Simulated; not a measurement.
# Rh4Ce4Ga4, PBE: a self-consistent calculation at fixed positions

Program: an electronic-structure code (development build), plane waves with its own PAW datasets. The cell is disordered. It was generated, and needn't be a real material.

## Input

Lengths are in Å, energies in eV and positions fractional. Keys for the starting density, mixing and convergence are left out.

```yaml
crystal:
  lattice:
    - [6.581541, 1.103713, -0.264663]
    - [0.080659, 6.012479, -0.320747]
    - [-1.267125, 0.066832, 6.532352]
  atoms:
    - { symbol: Rh, position: [0.523672, 0.403568, 0.514406] }
    - { symbol: Rh, position: [0.702884, 0.536451, 0.872532] }
    - { symbol: Rh, position: [0.229464, 0.703103, 0.609631] }
    - { symbol: Rh, position: [0.292118, 0.134691, 0.182725] }
    - { symbol: Ce, position: [0.059982, 0.293163, 0.661174] }
    - { symbol: Ce, position: [0.754389, 0.06768, 0.27794] }
    - { symbol: Ce, position: [0.544431, 0.021701, 0.78703] }
    - { symbol: Ce, position: [0.04214, 0.80292, 0.96964] }
    - { symbol: Ga, position: [0.370996, 0.430543, 0.983308] }
    - { symbol: Ga, position: [0.818204, 0.723606, 0.566147] }
    - { symbol: Ga, position: [0.46078, 0.806049, 0.402506] }
    - { symbol: Ga, position: [0.653717, 0.538427, 0.227195] }
kpoints:
  mp_grid: { grid: [3, 3, 3], shift: [0.5, 0.0, 0.0] }
magnetization:
  spin_polarized: false
scf:
  occupations: { method: fermi_dirac }
  lower_state_search: "off"
hamiltonian:
  pseudopotentials: { kind: paw }
  xc: pbe
basis:
  ecutwfc: 420
```

## Result

- Free energy: -67047.4549 eV per cell, -5587.2879 eV per atom (its zero depends on the PAW datasets)
- Energy extrapolated to zero smearing: -67047.0424 eV per cell
- Valence electrons: 168
- k-points at the start of the run: 14
- Spin: not polarised

Electrons near each atom are the smooth valence density's integral over a sphere (radii in Å: Rh 1.40, Ce 1.40, Ga 1.40). The spheres may overlap, only waves up to 11 Å⁻¹ are summed, and the values aren't ionic charges.

| Atom | Electrons |
|---|---|
| Rh 1 | 16.35 |
| Rh 2 | 16.28 |
| Rh 3 | 16.23 |
| Rh 4 | 16.19 |
| Ce 5 | 9.39 |
| Ce 6 | 9.49 |
| Ce 7 | 9.49 |
| Ce 8 | 9.46 |
| Ga 9 | 12.39 |
| Ga 10 | 12.52 |
| Ga 11 | 12.63 |
| Ga 12 | 12.53 |

Long-wave Fourier components of the smooth valence density, as its integral over the cell times exp(-iG·r), in electrons:

| h k l | d, Å | Re | Im |
|---|---|---|---|
| 0 0 1 | 6.484 | -12.3 | 5.45 |
| 1 0 0 | 6.407 | -33.9 | 2.15 |
| 0 1 0 | 5.923 | -23.2 | 13.1 |
| 1 0 -1 | 5.162 | 6.63 | -16.8 |
| 1 1 0 | 4.787 | 5.07 | -5.57 |
| 0 1 -1 | 4.383 | 11.8 | -0.11 |
| 0 1 1 | 4.363 | -12.0 | -31.1 |
| 1 1 -1 | 4.204 | 3.48 | -0.14 |
| 1 0 1 | 4.125 | 4.47 | 10.7 |
| 1 -1 0 | 4.013 | 22.2 | -22.1 |
| 1 -1 -1 | 3.640 | 15.5 | -2.22 |
| 1 1 1 | 3.574 | -17.6 | 2.57 |
| 0 0 2 | 3.242 | 8.37 | -7.79 |
| 1 -1 1 | 3.223 | 11.7 | -22.0 |

This state isn't known to be the ground state.
